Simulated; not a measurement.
# SCu2B2Si, PBE: a self-consistent calculation at fixed positions

Program: an electronic-structure code (development build), plane waves with its own PAW datasets. The cell is a crystal's, with a point defect. It was generated, and needn't be a real material.

## Input

Lengths are in Å, energies in eV and positions fractional. Keys for the starting density, mixing and convergence are left out.

```yaml
crystal:
  lattice:
    - [0.702996, -3.239181, -0.012046]
    - [0.708876, -1.554672, -2.888891]
    - [7.204588, 3.215308, -0.0185]
  atoms:
    - { symbol: S, position: [0.962022, 0.006875, 0.993744] }
    - { symbol: Cu, position: [0.776026, 0.63357, 0.161755] }
    - { symbol: Cu, position: [0.203292, 0.402886, 0.816338] }
    - { symbol: B, position: [0.595228, 0.205952, 0.36395] }
    - { symbol: B, position: [0.409903, 0.766304, 0.64106] }
    - { symbol: Si, position: [0.205433, 0.469041, 0.529781] }
kpoints:
  mp_grid: { grid: [6, 6, 3], shift: [0.0, 0.5, 0.0] }
magnetization:
  spin_polarized: false
scf:
  occupations: { method: methfessel_paxton, width: 0.052 }
  lower_state_search: "off"
hamiltonian:
  pseudopotentials: { kind: paw }
  xc: pbe
total_charge: -1
basis:
  ecutwfc: 420
```

## Result

- Free energy: -15083.2495 eV per cell, -2513.8749 eV per atom (its zero depends on the PAW datasets)
- Energy extrapolated to zero smearing: -15083.2493 eV per cell
- Valence electrons: 55
- k-points at the start of the run: 54
- Spin: not polarised

Electrons near each atom are the smooth valence density's integral over a sphere (radii in Å: S 1.32, Cu 1.40, B 1.15, Si 1.40). The spheres may overlap, only waves up to 11 Å⁻¹ are summed, and the values aren't ionic charges.

| Atom | Electrons |
|---|---|
| S 1 | 5.76 |
| Cu 2 | 18.85 |
| Cu 3 | 19.04 |
| B 4 | 2.68 |
| B 5 | 3.18 |
| Si 6 | 4.44 |

Long-wave Fourier components of the smooth valence density, as its integral over the cell times exp(-iG·r), in electrons:

| h k l | d, Å | Re | Im |
|---|---|---|---|
| 0 0 1 | 7.659 | 15.5 | 2.05 |
| 0 0 2 | 3.829 | -13.2 | -2.93 |
| 0 1 0 | 2.882 | -19.3 | 2.30 |
| 1 1 0 | 2.868 | -20.1 | 2.58 |
| 1 0 -1 | 2.846 | -19.1 | 1.57 |
| 0 1 1 | 2.819 | 7.80 | -0.54 |
| 1 1 -1 | 2.798 | 4.09 | -1.05 |
| 1 0 0 | 2.786 | 6.67 | 0.03 |
| 0 1 -1 | 2.590 | -20.9 | 4.80 |
| 1 1 1 | 2.586 | -21.2 | -0.53 |
| 1 0 -2 | 2.564 | -21.3 | 1.56 |
| 0 0 3 | 2.553 | -22.9 | -4.93 |
| 0 1 2 | 2.459 | 28.4 | 0.89 |
| 1 1 -2 | 2.440 | 27.0 | -3.77 |

This state isn't known to be the ground state.
